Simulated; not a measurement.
# F6In2, r2SCAN: a self-consistent calculation at fixed positions

Program: an electronic-structure code (development build), plane waves with its own PAW datasets. The cell is a crystal's, with a point defect. It was generated, and needn't be a real material.

## Input

Lengths are in Å, energies in eV and positions fractional. Keys for the starting density, mixing and convergence are left out.

```yaml
crystal:
  lattice:
    - [1.354071, -4.467104, -0.033326]
    - [0.074006, 2.455599, -3.858741]
    - [6.211073, 4.550452, -0.058067]
  atoms:
    - { symbol: F, position: [0.826516, 0.735342, 0.762449] }
    - { symbol: F, position: [0.226096, 0.364847, 0.709739] }
    - { symbol: In, position: [0.680847, 0.134341, 0.758787] }
    - { symbol: F, position: [0.173412, 0.22969, 0.257515] }
    - { symbol: F, position: [0.767913, 0.683319, 0.231587] }
    - { symbol: F, position: [0.297003, 0.841643, 0.216218] }
    - { symbol: F, position: [0.985303, 0.007542, 0.000559] }
    - { symbol: In, position: [0.512131, 0.504038, 0.504578] }
kpoints:
  mp_grid: { grid: [5, 5, 3], shift: [0.0, 0.5, 0.5] }
magnetization:
  spin_polarized: false
scf:
  occupations: { method: gaussian, width: 0.197 }
  lower_state_search: "off"
hamiltonian:
  pseudopotentials: { kind: paw }
  xc: r2scan
basis:
  ecutwfc: 500
```

## Result

- Free energy: -16072.8094 eV per cell, -2009.1012 eV per atom (its zero depends on the PAW datasets)
- Energy extrapolated to zero smearing: -16072.7181 eV per cell
- Valence electrons: 68
- k-points at the start of the run: 38
- Spin: not polarised

Electrons near each atom are the smooth valence density's integral over a sphere (radii in Å: F 0.96, In 1.40). The spheres may overlap, only waves up to 11 Å⁻¹ are summed, and the values aren't ionic charges.

| Atom | Electrons |
|---|---|
| F 1 | 6.70 |
| F 2 | 6.71 |
| In 3 | 11.49 |
| F 4 | 6.50 |
| F 5 | 6.46 |
| F 6 | 6.47 |
| F 7 | 6.62 |
| In 8 | 11.39 |

Long-wave Fourier components of the smooth valence density, as its integral over the cell times exp(-iG·r), in electrons:

| h k l | d, Å | Re | Im |
|---|---|---|---|
| 0 0 1 | 7.105 | -3.13 | 4.77 |
| 1 -1 -1 | 3.963 | 1.42 | 3.91 |
| 1 0 0 | 3.954 | -1.33 | 3.70 |
| 0 1 0 | 3.867 | -0.09 | -0.95 |
| 1 0 -1 | 3.791 | 26.7 | 3.98 |
| 0 1 1 | 3.739 | 25.6 | 2.42 |
| 1 -1 0 | 3.696 | 20.2 | 1.39 |
| 0 0 2 | 3.553 | -22.1 | -5.03 |
| 1 -1 -2 | 3.266 | 7.32 | 0.12 |
| 1 0 1 | 3.195 | 1.55 | 0.03 |
| 0 1 -1 | 3.133 | 6.34 | 3.34 |
| 1 0 -2 | 2.951 | 0.70 | -2.55 |
| 0 1 2 | 2.939 | -3.33 | 2.13 |
| 1 -1 1 | 2.858 | -8.68 | -3.68 |

This state isn't known to be the ground state.
